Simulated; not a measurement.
# Fe2F6, PBE +U: a self-consistent calculation at fixed positions

Program: an electronic-structure code (development build), plane waves with its own PAW datasets. The cell is a known structure type with other elements put in, at an estimated volume. It was generated, and needn't be a real material.

## Input

Lengths are in Å, energies in eV and positions fractional. Keys for the starting density, mixing and convergence are left out.

```yaml
crystal:
  lattice:
    - [3.94203486, 0.0, 0.0]
    - [0.0, 3.94203486, 0.0]
    - [0.0, 0.0, 7.88406972]
  atoms:
    - { symbol: Fe, position: [0.0, 0.0, 0.0], spin: 5.0 }
    - { symbol: Fe, position: [0.0, 0.0, 0.5], spin: 5.0 }
    - { symbol: F, position: [0.5, 0.0, 0.0] }
    - { symbol: F, position: [0.5, 0.0, 0.5] }
    - { symbol: F, position: [0.0, 0.5, 0.0] }
    - { symbol: F, position: [0.0, 0.5, 0.5] }
    - { symbol: F, position: [0.0, 0.0, 0.25] }
    - { symbol: F, position: [0.0, 0.0, 0.75] }
kpoints:
  mp_grid: { grid: [5, 5, 3], shift: [0.5, 0.5, 0.0] }
magnetization:
  spin_polarized: true
scf:
  occupations: { method: fermi_dirac, width: 0.0437 }
  lower_state_search: full
hamiltonian:
  pseudopotentials: { kind: paw }
  xc: pbe
  hubbard:
    projectors: all-electron-ortho-atomic
    sites: [{ species: Fe, l: d, u_eff: 3.31 }]
basis:
  ecutwfc: 420
```

## Result

- Free energy: -13809.4997 eV per cell, -1726.1875 eV per atom (its zero depends on the PAW datasets)
- Energy extrapolated to zero smearing: -13809.4997 eV per cell
- Valence electrons: 74
- k-points at the start of the run: 38 (the crystal's symmetry wasn't imposed)
- Spin: collinear
- Total spin moment of the cell: about 0.0 μB

Electrons near each atom are the smooth valence density's integral over a sphere (radii in Å: Fe 1.40, F 0.96). The spheres may overlap, only waves up to 11 Å⁻¹ are summed, and the values aren't ionic charges. The spin moments are the program's own, from other spheres that don't overlap.

| Atom | Electrons | Spin moment, μB |
|---|---|---|
| Fe 1 | 15.55 | -4.05 |
| Fe 2 | 15.55 | 4.05 |
| F 3 | 6.72 | -0.17 |
| F 4 | 6.72 | 0.17 |
| F 5 | 6.72 | -0.17 |
| F 6 | 6.72 | 0.17 |
| F 7 | 6.72 | 0.00 |
| F 8 | 6.72 | 0.00 |

Long-wave Fourier components of the smooth valence density, as its integral over the cell times exp(-iG·r), in electrons:

| h k l | d, Å | Re | Im |
|---|---|---|---|
| 0 0 2 | 3.942 | 37.0 | 0.00 |
| 0 1 0 | 3.942 | 37.0 | 0.00 |
| 1 0 0 | 3.942 | 37.0 | 0.00 |
| 0 1 2 | 2.787 | 10.6 | 0.00 |
| 0 1 -2 | 2.787 | 10.6 | 0.00 |
| 1 0 2 | 2.787 | 10.6 | 0.00 |
| 1 0 -2 | 2.787 | 10.6 | 0.00 |
| 1 1 0 | 2.787 | 10.6 | 0.00 |
| 1 -1 0 | 2.787 | 10.6 | 0.00 |
| 1 1 2 | 2.276 | -8.57 | 0.00 |
| 1 1 -2 | 2.276 | -8.57 | 0.00 |
| 1 -1 2 | 2.276 | -8.57 | 0.00 |
| 1 -1 -2 | 2.276 | -8.57 | 0.00 |
| 0 0 4 | 1.971 | 40.0 | 0.00 |

This state isn't known to be the ground state.
